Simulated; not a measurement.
# O3Cu2Sr, PBE: a self-consistent calculation at fixed positions

Program: an electronic-structure code (development build), plane waves with its own PAW datasets. The cell is strained, with displaced atoms. It was generated, and needn't be a real material.

## Input

Lengths are in Å, energies in eV and positions fractional. Keys for the starting density, mixing and convergence are left out.

```yaml
crystal:
  lattice:
    - [3.866475, -0.105456, -0.058437]
    - [2.088323, -6.05567, -0.022198]
    - [0.051916, 0.004241, -3.485134]
  atoms:
    - { symbol: O, position: [0.495704, 0.980236, 0.011941] }
    - { symbol: Cu, position: [0.308963, 0.330747, 0.023599] }
    - { symbol: Cu, position: [0.653255, 0.675231, 0.991291] }
    - { symbol: O, position: [0.172306, 0.650363, 0.014822] }
    - { symbol: O, position: [0.848346, 0.328395, 0.984663] }
    - { symbol: Sr, position: [0.011977, 0.986079, 0.528814] }
kpoints:
  mp_grid: { grid: [5, 3, 5], shift: [0.5, 0.5, 0.0] }
magnetization:
  spin_polarized: false
scf:
  occupations: { method: fermi_dirac }
  lower_state_search: "off"
hamiltonian:
  pseudopotentials: { kind: paw }
  xc: pbe
basis:
  ecutwfc: 420
```

## Result

- Free energy: -18496.8976 eV per cell, -3082.8163 eV per atom (its zero depends on the PAW datasets)
- Energy extrapolated to zero smearing: -18496.8551 eV per cell
- Valence electrons: 66
- k-points at the start of the run: 38
- Spin: not polarised

Electrons near each atom are the smooth valence density's integral over a sphere (radii in Å: O 0.95, Cu 1.40, Sr 1.40). The spheres may overlap, only waves up to 11 Å⁻¹ are summed, and the values aren't ionic charges.

| Atom | Electrons |
|---|---|
| O 1 | 5.68 |
| Cu 2 | 19.09 |
| Cu 3 | 19.19 |
| O 4 | 5.65 |
| O 5 | 5.65 |
| Sr 6 | 8.12 |

Long-wave Fourier components of the smooth valence density, as its integral over the cell times exp(-iG·r), in electrons:

| h k l | d, Å | Re | Im |
|---|---|---|---|
| 0 1 0 | 5.997 | -8.94 | 1.29 |
| 1 1 0 | 3.734 | -12.1 | -2.45 |
| 1 0 0 | 3.620 | -8.59 | -2.63 |
| 0 0 1 | 3.484 | 39.7 | -0.78 |
| 0 1 -1 | 3.017 | -16.4 | -1.01 |
| 0 1 1 | 3.008 | -20.1 | 1.44 |
| 0 2 0 | 2.998 | -11.0 | 2.04 |
| 1 2 0 | 2.854 | 19.5 | 0.92 |
| 1 -1 0 | 2.706 | 18.8 | 4.64 |
| 1 1 1 | 2.584 | -16.3 | -0.32 |
| 1 0 1 | 2.548 | -18.9 | -0.16 |
| 1 1 -1 | 2.512 | -21.4 | -4.05 |
| 1 0 -1 | 2.474 | -12.6 | -2.71 |
| 0 2 -1 | 2.277 | -18.0 | -0.42 |

This state isn't known to be the ground state.
